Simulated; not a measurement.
# LuZn, a composed functional: a self-consistent calculation at fixed positions

Program: an electronic-structure code (development build), plane waves with its own PAW datasets. The cell is disordered. It was generated, and needn't be a real material.

## Input

Lengths are in Å, energies in eV and positions fractional. Keys for the starting density, mixing and convergence are left out.

```yaml
crystal:
  lattice:
    - [3.392366, -0.633938, 0.064345]
    - [-0.869649, 4.029484, 0.427657]
    - [-0.000219, 0.39871, 3.60845]
  atoms:
    - { symbol: Lu, position: [0.938827, 0.13774, 0.610025] }
    - { symbol: Zn, position: [0.292119, 0.815101, 0.178436] }
kpoints:
  mp_grid: { grid: [6, 5, 5], shift: [0.0, 0.0, 0.5] }
magnetization:
  spin_polarized: false
scf:
  occupations: { method: fermi_dirac }
  lower_state_search: "off"
hamiltonian:
  pseudopotentials: { kind: paw }
  xc: { exchange: r2scan, correlation: pbesol }
basis:
  ecutwfc: 500
```

## Result

- Free energy: -18085.6660 eV per cell, -9042.8330 eV per atom (its zero depends on the PAW datasets)
- Energy extrapolated to zero smearing: -18085.6471 eV per cell
- Valence electrons: 37
- k-points at the start of the run: 76
- Spin: not polarised

Electrons near each atom are the smooth valence density's integral over a sphere (radii in Å: Lu 1.40, Zn 1.40). The spheres may overlap, only waves up to 11 Å⁻¹ are summed, and the values aren't ionic charges.

| Atom | Electrons |
|---|---|
| Lu 1 | 22.86 |
| Zn 2 | 11.44 |

Long-wave Fourier components of the smooth valence density, as its integral over the cell times exp(-iG·r), in electrons:

| h k l | d, Å | Re | Im |
|---|---|---|---|
| 0 1 0 | 3.730 | 16.2 | -5.86 |
| 0 0 1 | 3.537 | -10.4 | 3.62 |
| 1 0 0 | 3.177 | 14.1 | -1.80 |
| 1 -1 0 | 3.087 | -3.02 | 15.2 |
| 0 1 1 | 2.916 | 8.04 | 17.1 |
| 1 0 1 | 2.472 | -21.7 | 3.25 |
| 1 -1 -1 | 2.454 | 3.30 | -21.1 |
| 0 1 -1 | 2.318 | -18.8 | 7.80 |
| 1 0 -1 | 2.267 | -1.59 | -17.0 |
| 1 -1 1 | 2.216 | -15.6 | -1.81 |
| 1 1 0 | 2.054 | 16.5 | -10.1 |
| 1 -2 0 | 1.982 | -9.82 | 16.0 |
| 1 1 1 | 1.934 | -6.06 | 5.28 |
| 1 -2 -1 | 1.885 | 5.22 | -4.48 |

This state isn't known to be the ground state.
